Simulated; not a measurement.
# Re4N8, r2SCAN: a self-consistent calculation at fixed positions

Program: an electronic-structure code (development build), plane waves with its own PAW datasets. The cell is a slab in vacuum. It was generated, and needn't be a real material.

## Input

Lengths are in Å, energies in eV and positions fractional. Keys for the starting density, mixing and convergence are left out.

```yaml
crystal:
  lattice:
    - [7.259824, 0.0, 0.0]
    - [2.827875, 6.957865, 0.0]
    - [0.0, 0.0, 18.78733753]
  atoms:
    - { symbol: Re, position: [0.040027, 0.434886, 0.52414143] }
    - { symbol: Re, position: [0.902658, 0.907708, 0.5050813] }
    - { symbol: Re, position: [0.309876, 0.676826, 0.46844666] }
    - { symbol: Re, position: [0.436494, 0.219366, 0.47887524] }
    - { symbol: "N", position: [0.193638, 0.121318, 0.52366947] }
    - { symbol: "N", position: [0.616415, 0.565418, 0.46573896] }
    - { symbol: "N", position: [0.151099, 0.005563, 0.46863966] }
    - { symbol: "N", position: [0.744879, 0.547698, 0.5304894] }
    - { symbol: "N", position: [0.040297, 0.643235, 0.45243239] }
    - { symbol: "N", position: [0.729172, 0.203572, 0.50165673] }
    - { symbol: "N", position: [0.314323, 0.458022, 0.54756761] }
    - { symbol: "N", position: [0.629342, 0.907313, 0.48539756] }
kpoints:
  mp_grid: { grid: [3, 3, 1], shift: [0.0, 0.0, 0.0] }
magnetization:
  spin_polarized: false
scf:
  occupations: { method: methfessel_paxton, width: 0.043 }
  lower_state_search: "off"
hamiltonian:
  pseudopotentials: { kind: paw }
  xc: r2scan
efield:
  axis: 3
  dipole_correction: true
basis:
  ecutwfc: 500
```

## Result

- Free energy: -46579.0696 eV per cell, -3881.5891 eV per atom (its zero depends on the PAW datasets)
- Energy extrapolated to zero smearing: -46579.0697 eV per cell
- Valence electrons: 100
- k-points at the start of the run: 5
- Spin: not polarised

Electrons near each atom are the smooth valence density's integral over a sphere (radii in Å: Re 1.40, N 1.02). The spheres may overlap, only waves up to 11 Å⁻¹ are summed, and the values aren't ionic charges.

| Atom | Electrons |
|---|---|
| Re 1 | 13.59 |
| Re 2 | 13.49 |
| Re 3 | 13.40 |
| Re 4 | 13.33 |
| N 5 | 4.85 |
| N 6 | 4.70 |
| N 7 | 4.82 |
| N 8 | 4.76 |
| N 9 | 4.78 |
| N 10 | 4.57 |
| N 11 | 4.69 |
| N 12 | 4.57 |

Long-wave Fourier components of the smooth valence density, as the integral over the cell of the density times exp(-iG·r), in electrons:

| h k l | d, Å | Re | Im |
|---|---|---|---|
| 0 0 1 | 18.787 | -97.0 | -2.89 |
| 0 0 2 | 9.394 | 88.6 | 5.38 |
| 0 1 0 | 6.958 | -7.27 | 1.26 |
| 1 0 0 | 6.726 | 5.94 | -10.6 |
| 0 1 1 | 6.525 | 9.96 | -2.79 |
| 0 1 -1 | 6.525 | 3.17 | 0.74 |
| 1 0 1 | 6.332 | -7.62 | 13.3 |
| 1 0 -1 | 6.332 | -3.99 | 6.57 |
| 0 0 3 | 6.262 | -76.1 | -7.16 |
| 1 1 0 | 6.123 | -2.31 | 16.6 |
| 1 1 1 | 5.822 | 3.58 | -19.5 |
| 1 1 -1 | 5.822 | 1.03 | -12.7 |
| 0 1 2 | 5.591 | -10.9 | 3.72 |
| 0 1 -2 | 5.591 | 1.73 | -2.97 |

This state isn't known to be the ground state.
